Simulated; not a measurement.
# Au2F11Ca, a composed functional: a self-consistent calculation at fixed positions

Program: an electronic-structure code (development build), plane waves with its own PAW datasets. The cell is a crystal's, with a point defect. It was generated, and needn't be a real material.

## Input

Lengths are in Å, energies in eV and positions fractional. Keys for the starting density, mixing and convergence are left out.

```yaml
crystal:
  lattice:
    - [4.930275, 0.060004, -0.06567]
    - [0.060004, 5.011225, 0.036843]
    - [-0.110274, 0.061867, 8.565958]
  atoms:
    - { symbol: Au, position: [0.989668, 0.485858, 0.279441] }
    - { symbol: Au, position: [0.501752, 0.991188, 0.724571] }
    - { symbol: F, position: [0.263315, 0.775901, 0.275232] }
    - { symbol: F, position: [0.761459, 0.738577, 0.720087] }
    - { symbol: F, position: [0.742748, 0.219598, 0.295383] }
    - { symbol: F, position: [0.01748, 0.491763, 0.06059] }
    - { symbol: F, position: [0.488886, 0.99357, 0.948499] }
    - { symbol: F, position: [0.012264, 0.473811, 0.50626] }
    - { symbol: F, position: [0.493672, 0.020493, 0.510089] }
    - { symbol: Ca, position: [0.002467, 0.014744, 0.008899] }
    - { symbol: F, position: [0.283385, 0.228, 0.277844] }
    - { symbol: F, position: [0.251084, 0.762366, 0.724235] }
    - { symbol: F, position: [0.734478, 0.755566, 0.277044] }
    - { symbol: F, position: [0.759338, 0.243715, 0.710387] }
kpoints:
  mp_grid: { grid: [4, 4, 2], shift: [0.5, 0.0, 0.5] }
magnetization:
  spin_polarized: false
scf:
  occupations: { method: fermi_dirac }
  lower_state_search: "off"
hamiltonian:
  pseudopotentials: { kind: paw }
  xc: { exchange: { b88: 0.37, rpw86: 0.63 }, correlation: pbesol }
basis:
  ecutwfc: 420
```

## Result

- Free energy: -37241.9315 eV per cell, -2660.1380 eV per atom (its zero depends on the PAW datasets)
- Energy extrapolated to zero smearing: -37241.8623 eV per cell
- Valence electrons: 125
- k-points at the start of the run: 16
- Spin: not polarised

Electrons near each atom are the smooth valence density's integral over a sphere (radii in Å: Au 1.40, F 0.96, Ca 1.40). The spheres may overlap, only waves up to 11 Å⁻¹ are summed, and the values aren't ionic charges.

| Atom | Electrons |
|---|---|
| Au 1 | 18.94 |
| Au 2 | 19.63 |
| F 3 | 6.63 |
| F 4 | 6.78 |
| F 5 | 6.72 |
| F 6 | 6.76 |
| F 7 | 6.75 |
| F 8 | 6.61 |
| F 9 | 6.69 |
| Ca 10 | 8.18 |
| F 11 | 6.68 |
| F 12 | 6.89 |
| F 13 | 6.74 |
| F 14 | 6.76 |

Long-wave Fourier components of the smooth valence density, as its integral over the cell times exp(-iG·r), in electrons:

| h k l | d, Å | Re | Im |
|---|---|---|---|
| 0 0 1 | 8.563 | -7.63 | -6.75 |
| 0 1 0 | 5.010 | 11.2 | 3.37 |
| 1 0 0 | 4.928 | 5.22 | 5.62 |
| 0 1 1 | 4.353 | -1.46 | 30.8 |
| 1 0 -1 | 4.321 | 12.2 | 26.6 |
| 0 1 -1 | 4.296 | 14.7 | -27.9 |
| 0 0 2 | 4.282 | -38.2 | 0.27 |
| 1 0 1 | 4.223 | 1.19 | -32.4 |
| 1 1 0 | 3.557 | -37.1 | -4.13 |
| 1 -1 0 | 3.471 | -48.1 | 1.22 |
| 1 1 -1 | 3.295 | 9.38 | -5.68 |
| 0 1 2 | 3.279 | 5.55 | -8.87 |
| 1 0 -2 | 3.275 | 6.21 | -6.09 |
| 1 1 1 | 3.275 | 8.29 | 4.47 |

This state isn't known to be the ground state.
